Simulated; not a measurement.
# OsTi2S4, BLYP: a self-consistent calculation at fixed positions

Program: an electronic-structure code (development build), plane waves with its own PAW datasets. The cell is a known structure type with other elements put in, then strained and with its atoms displaced. It was generated, and needn't be a real material.

## Input

Lengths are in Å, energies in eV and positions fractional. Keys for the starting density, mixing and convergence are left out.

```yaml
crystal:
  lattice:
    - [-0.013538, 3.537657, -0.028406]
    - [6.026747, -0.023449, -0.001427]
    - [-3.008151, 1.829885, -6.121146]
  atoms:
    - { symbol: Os, position: [0.993008, 0.010103, 2.9e-05] }
    - { symbol: Ti, position: [0.264192, 0.741409, 0.491051] }
    - { symbol: Ti, position: [0.748782, 0.25159, 0.487652] }
    - { symbol: S, position: [0.414617, 0.956811, 0.26303] }
    - { symbol: S, position: [0.625071, 0.062068, 0.749628] }
    - { symbol: S, position: [0.897147, 0.468092, 0.239935] }
    - { symbol: S, position: [0.128629, 0.51652, 0.736849] }
kpoints:
  mp_grid: { grid: [5, 4, 3], shift: [0.0, 0.5, 0.0] }
magnetization:
  spin_polarized: false
scf:
  occupations: { method: fermi_dirac, width: 0.0456 }
  lower_state_search: "off"
hamiltonian:
  pseudopotentials: { kind: paw }
  xc: blyp
basis:
  ecutwfc: 420
```

## Result

- Free energy: -20053.5815 eV per cell, -2864.7974 eV per atom (its zero depends on the PAW datasets)
- Energy extrapolated to zero smearing: -20053.5624 eV per cell
- Valence electrons: 64
- k-points at the start of the run: 30
- Spin: not polarised

Electrons near each atom are the smooth valence density's integral over a sphere (radii in Å: Os 1.40, Ti 1.40, S 1.32). The spheres may overlap, only waves up to 11 Å⁻¹ are summed, and the values aren't ionic charges.

| Atom | Electrons |
|---|---|
| Os 1 | 14.59 |
| Ti 2 | 10.87 |
| Ti 3 | 10.99 |
| S 4 | 5.51 |
| S 5 | 5.41 |
| S 6 | 5.40 |
| S 7 | 5.36 |

Long-wave Fourier components of the smooth valence density, as its integral over the cell times exp(-iG·r), in electrons:

| h k l | d, Å | Re | Im |
|---|---|---|---|
| 0 0 1 | 6.107 | -7.33 | -1.37 |
| 0 1 0 | 5.409 | 12.0 | -1.83 |
| 0 1 -1 | 5.400 | 12.1 | -0.82 |
| 1 0 1 | 3.412 | 11.7 | 1.05 |
| 1 0 0 | 3.383 | 9.03 | 0.73 |
| 0 1 1 | 3.377 | 11.3 | -0.91 |
| 0 1 -2 | 3.370 | 9.64 | -1.29 |
| 1 -1 1 | 3.061 | 19.5 | 1.42 |
| 0 0 2 | 3.054 | 13.0 | 1.61 |
| 1 1 0 | 3.040 | 17.5 | 0.21 |
| 0 2 -1 | 3.013 | 18.5 | -1.28 |
| 1 -1 2 | 2.751 | 2.86 | -0.67 |
| 1 1 1 | 2.738 | -12.0 | -0.17 |
| 1 -1 0 | 2.723 | -13.0 | 2.51 |

This state isn't known to be the ground state.
